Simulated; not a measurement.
# NiF6Li2, PBE: a self-consistent calculation at fixed positions

Program: an electronic-structure code (development build), plane waves with its own PAW datasets. The cell is a known structure type with other elements put in, at an estimated volume. It was generated, and needn't be a real material.

## Input

Lengths are in Å, energies in eV and positions fractional. Keys for the starting density, mixing and convergence are left out.

```yaml
crystal:
  lattice:
    - [2.44359333, 4.23242838, 0.0]
    - [-2.44359333, 4.23242838, 0.0]
    - [0.0, 0.0, 4.54630305]
  atoms:
    - { symbol: Ni, position: [0.0, 0.0, 0.0], spin: 2.0 }
    - { symbol: F, position: [0.329, 0.671, 0.259], spin: 0.0 }
    - { symbol: F, position: [0.0, 0.329, 0.259], spin: 0.0 }
    - { symbol: F, position: [0.671, 0.0, 0.259], spin: 0.0 }
    - { symbol: F, position: [0.0, 0.671, 0.741], spin: 0.0 }
    - { symbol: F, position: [0.671, 0.329, 0.741], spin: 0.0 }
    - { symbol: F, position: [0.329, 0.0, 0.741], spin: 0.0 }
    - { symbol: Li, position: [0.3333, 0.3334, 0.5], spin: 0.0 }
    - { symbol: Li, position: [0.6667, 0.6666, 0.5], spin: 0.0 }
kpoints:
  mp_grid: { grid: [4, 4, 4], shift: [0.0, 0.0, 0.5] }
magnetization:
  spin_polarized: true
scf:
  occupations: { method: fermi_dirac }
hamiltonian:
  pseudopotentials: { kind: paw }
  xc: pbe
basis:
  ecutwfc: 420
```

## Result

- Free energy: -11100.4853 eV per cell, -1233.3873 eV per atom (its zero depends on the PAW datasets)
- Energy extrapolated to zero smearing: -11100.4346 eV per cell
- Valence electrons: 66
- k-points at the start of the run: 20
- Spin: collinear, with every site's spin moment under 0.01 μB

Electrons near each atom are the smooth valence density's integral over a sphere (radii in Å: Ni 1.38, F 0.96, Li 1.40). The spheres may overlap, only waves up to 11 Å⁻¹ are summed, and the values aren't ionic charges.

| Atom | Electrons |
|---|---|
| Ni 1 | 17.52 |
| F 2 | 6.62 |
| F 3 | 6.62 |
| F 4 | 6.62 |
| F 5 | 6.62 |
| F 6 | 6.62 |
| F 7 | 6.62 |
| Li 8 | 3.76 |
| Li 9 | 3.76 |

Long-wave Fourier components of the smooth valence density, as its integral over the cell times exp(-iG·r), in electrons:

| h k l | d, Å | Re | Im |
|---|---|---|---|
| 0 0 1 | 4.546 | 8.74 | 0.00 |
| 1 1 0 | 4.232 | 13.4 | 0.00 |
| 1 0 0 | 4.232 | 13.4 | 0.00 |
| 0 1 0 | 4.232 | 13.4 | 0.00 |
| 1 1 1 | 3.098 | 15.2 | 0.00 |
| 1 1 -1 | 3.098 | 15.2 | 0.00 |
| 1 0 1 | 3.098 | 15.2 | 0.00 |
| 1 0 -1 | 3.098 | 15.2 | 0.00 |
| 0 1 1 | 3.098 | 15.2 | 0.00 |
| 0 1 -1 | 3.098 | 15.2 | 0.00 |
| 2 1 0 | 2.444 | 1.02 | 0.00 |
| 1 2 0 | 2.444 | 1.02 | 0.00 |
| 1 -1 0 | 2.444 | 1.02 | 0.00 |
| 0 0 2 | 2.273 | -12.1 | 0.00 |

This state isn't known to be the ground state.
